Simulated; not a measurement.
# S2Mo, r2SCAN: a self-consistent calculation at fixed positions

Program: an electronic-structure code (development build), plane waves with its own PAW datasets. The cell is a known structure type with other elements put in, at an estimated volume. It was generated, and needn't be a real material.

## Input

Lengths are in Å, energies in eV and positions fractional. Keys for the starting density, mixing and convergence are left out.

```yaml
crystal:
  lattice:
    - [3.093161, 0.0, 0.0]
    - [-1.54658, 2.67876, 0.0]
    - [-1.54658, 0.89292, 6.07357]
  atoms:
    - { symbol: S, position: [0.7497, 0.2503, 0.249] }
    - { symbol: Mo, position: [0.3333, 0.6667, 0.0] }
    - { symbol: S, position: [0.5833, 0.4167, 0.75] }
kpoints:
  mp_grid: { grid: [7, 7, 3], shift: [0.0, 0.0, 0.5] }
magnetization:
  spin_polarized: false
scf:
  occupations: { method: fermi_dirac }
  lower_state_search: "off"
hamiltonian:
  pseudopotentials: { kind: paw }
  xc: r2scan
basis:
  ecutwfc: 500
```

## Result

- Free energy: -6781.9549 eV per cell, -2260.6516 eV per atom (its zero depends on the PAW datasets)
- Energy extrapolated to zero smearing: -6781.9548 eV per cell
- Valence electrons: 26
- k-points at the start of the run: 44
- Spin: not polarised

Electrons near each atom are the smooth valence density's integral over a sphere (radii in Å: S 1.32, Mo 1.40). The spheres may overlap, only waves up to 11 Å⁻¹ are summed, and the values aren't ionic charges.

| Atom | Electrons |
|---|---|
| S 1 | 5.64 |
| Mo 2 | 13.22 |
| S 3 | 5.63 |

Long-wave Fourier components of the smooth valence density, as its integral over the cell times exp(-iG·r), in electrons:

| h k l | d, Å | Re | Im |
|---|---|---|---|
| 0 0 1 | 6.074 | 11.9 | 0.00 |
| 0 0 2 | 3.037 | 2.53 | -0.03 |
| 1 0 0 | 2.650 | -5.17 | -2.69 |
| 0 1 0 | 2.650 | -5.17 | 2.69 |
| 1 -1 -1 | 2.650 | -5.17 | 2.69 |
| 0 1 1 | 2.570 | -4.19 | 3.88 |
| 1 0 -1 | 2.570 | -4.19 | -3.88 |
| 1 -1 0 | 2.570 | -4.19 | 3.88 |
| 0 1 -1 | 2.309 | -2.02 | 5.96 |
| 1 0 1 | 2.309 | -2.02 | -5.96 |
| 1 -1 -2 | 2.309 | -2.03 | 5.96 |
| 0 1 2 | 2.158 | -1.48 | 5.93 |
| 1 0 -2 | 2.158 | -1.48 | -5.93 |
| 1 -1 1 | 2.158 | -1.49 | 5.93 |

This state isn't known to be the ground state.
